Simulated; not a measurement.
# Pt2Al4, PBEsol with spin-orbit coupling: a self-consistent calculation at fixed positions

Program: an electronic-structure code (development build), plane waves with its own PAW datasets. The cell is strained, with displaced atoms. It was generated, and needn't be a real material.

## Input

Lengths are in Å, energies in eV and positions fractional. Keys for the starting density, mixing and convergence are left out.

```yaml
crystal:
  lattice:
    - [-2.957136, 0.012759, 2.979798]
    - [2.917619, 0.031452, 2.940282]
    - [0.018693, 5.853673, 0.044211]
  atoms:
    - { symbol: Pt, position: [0.008233, 0.98869, 0.040139] }
    - { symbol: Pt, position: [0.486671, 0.524908, 0.512697] }
    - { symbol: Al, position: [0.040908, 0.533972, 0.212979] }
    - { symbol: Al, position: [0.492829, 0.977557, 0.736301] }
    - { symbol: Al, position: [0.04027, 0.550815, 0.780495] }
    - { symbol: Al, position: [0.446275, 0.017417, 0.230175] }
kpoints:
  mp_grid: { grid: [4, 4, 3], shift: [0.5, 0.5, 0.0] }
magnetization:
  noncollinear: true
  spin_orbit: true
scf:
  occupations: { method: gaussian, width: 0.0387 }
hamiltonian:
  pseudopotentials: { kind: paw_fr }
  xc: pbesol
basis:
  ecutwfc: 420
```

## Result

- Free energy: -26936.3081 eV per cell, -4489.3847 eV per atom (its zero depends on the PAW datasets)
- Energy extrapolated to zero smearing: -26936.3059 eV per cell
- Valence electrons: 48
- k-points at the start of the run: 24
- Spin: spinor wavefunctions, with every site's spin moment under 0.01 μB

Electrons near each atom are the smooth valence density's integral over a sphere (radii in Å: Pt 1.40, Al 1.40). The spheres may overlap, only waves up to 11 Å⁻¹ are summed, and the values aren't ionic charges.

| Atom | Electrons |
|---|---|
| Pt 1 | 17.65 |
| Pt 2 | 17.29 |
| Al 3 | 2.88 |
| Al 4 | 2.39 |
| Al 5 | 2.43 |
| Al 6 | 2.71 |

Long-wave Fourier components of the smooth valence density, as its integral over the cell times exp(-iG·r), in electrons:

| h k l | d, Å | Re | Im |
|---|---|---|---|
| 0 0 1 | 5.853 | 0.46 | -2.67 |
| 1 0 0 | 4.198 | 0.06 | -3.08 |
| 0 1 0 | 4.142 | 0.21 | 3.89 |
| 1 0 1 | 3.421 | 23.7 | -3.82 |
| 0 1 1 | 3.405 | 23.0 | -4.96 |
| 1 0 -1 | 3.401 | 24.3 | 4.36 |
| 0 1 -1 | 3.357 | 23.2 | 3.04 |
| 1 1 0 | 2.960 | 19.8 | -0.28 |
| 1 -1 0 | 2.937 | 19.2 | 1.04 |
| 0 0 2 | 2.926 | 18.1 | -7.16 |
| 1 1 1 | 2.657 | -0.31 | -0.69 |
| 1 -1 -1 | 2.632 | 0.41 | -1.98 |
| 1 1 -1 | 2.625 | -0.46 | 2.47 |
| 1 -1 1 | 2.618 | -0.81 | -5.22 |

This state isn't known to be the ground state.
